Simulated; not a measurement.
# Ba2Br2F2, r2SCAN: a self-consistent calculation at fixed positions

Program: an electronic-structure code (development build), plane waves with its own PAW datasets. The cell is strained, with displaced atoms. It was generated, and needn't be a real material.

## Input

Lengths are in Å, energies in eV and positions fractional. Keys for the starting density, mixing and convergence are left out.

```yaml
crystal:
  lattice:
    - [4.365284, 0.011274, 0.005644]
    - [0.011274, 4.369082, 0.010345]
    - [0.009316, 0.017075, 7.180533]
  atoms:
    - { symbol: Ba, position: [0.261158, 0.269651, 0.194171] }
    - { symbol: Ba, position: [0.744056, 0.75693, 0.80919] }
    - { symbol: Br, position: [0.268429, 0.21765, 0.634452] }
    - { symbol: Br, position: [0.752251, 0.778738, 0.31563] }
    - { symbol: F, position: [0.775003, 0.257271, 0.981706] }
    - { symbol: F, position: [0.206042, 0.683395, 0.006365] }
kpoints:
  mp_grid: { grid: [4, 4, 3], shift: [0.0, 0.5, 0.0] }
magnetization:
  spin_polarized: false
scf:
  occupations: { method: fermi_dirac }
  lower_state_search: "off"
hamiltonian:
  pseudopotentials: { kind: paw }
  xc: r2scan
basis:
  ecutwfc: 500
```

## Result

- Free energy: -19148.0566 eV per cell, -3191.3428 eV per atom (its zero depends on the PAW datasets)
- Energy extrapolated to zero smearing: -19148.0566 eV per cell
- Valence electrons: 48
- k-points at the start of the run: 24
- Spin: not polarised

Electrons near each atom are the smooth valence density's integral over a sphere (radii in Å: Ba 1.40, Br 1.40, F 0.96). The spheres may overlap, only waves up to 11 Å⁻¹ are summed, and the values aren't ionic charges.

| Atom | Electrons |
|---|---|
| Ba 1 | 7.45 |
| Ba 2 | 7.39 |
| Br 3 | 6.19 |
| Br 4 | 6.21 |
| F 5 | 6.77 |
| F 6 | 6.79 |

Long-wave Fourier components of the smooth valence density, as its integral over the cell times exp(-iG·r), in electrons:

| h k l | d, Å | Re | Im |
|---|---|---|---|
| 0 0 1 | 7.181 | 12.7 | -0.60 |
| 0 1 0 | 4.369 | -1.52 | -0.52 |
| 1 0 0 | 4.365 | 1.63 | 0.20 |
| 0 1 1 | 3.740 | -5.15 | 1.40 |
| 1 0 1 | 3.734 | -0.45 | 1.07 |
| 1 0 -1 | 3.726 | 5.91 | 1.49 |
| 0 1 -1 | 3.725 | -2.34 | -0.10 |
| 0 0 2 | 3.590 | 1.89 | 0.04 |
| 1 1 0 | 3.096 | -3.48 | 3.51 |
| 1 -1 0 | 3.080 | 1.97 | 1.45 |
| 1 1 1 | 2.848 | 11.4 | 3.38 |
| 1 1 -1 | 2.838 | 8.55 | 1.71 |
| 1 -1 -1 | 2.832 | -12.0 | 2.83 |
| 1 -1 1 | 2.829 | -10.3 | 0.93 |

This state isn't known to be the ground state.
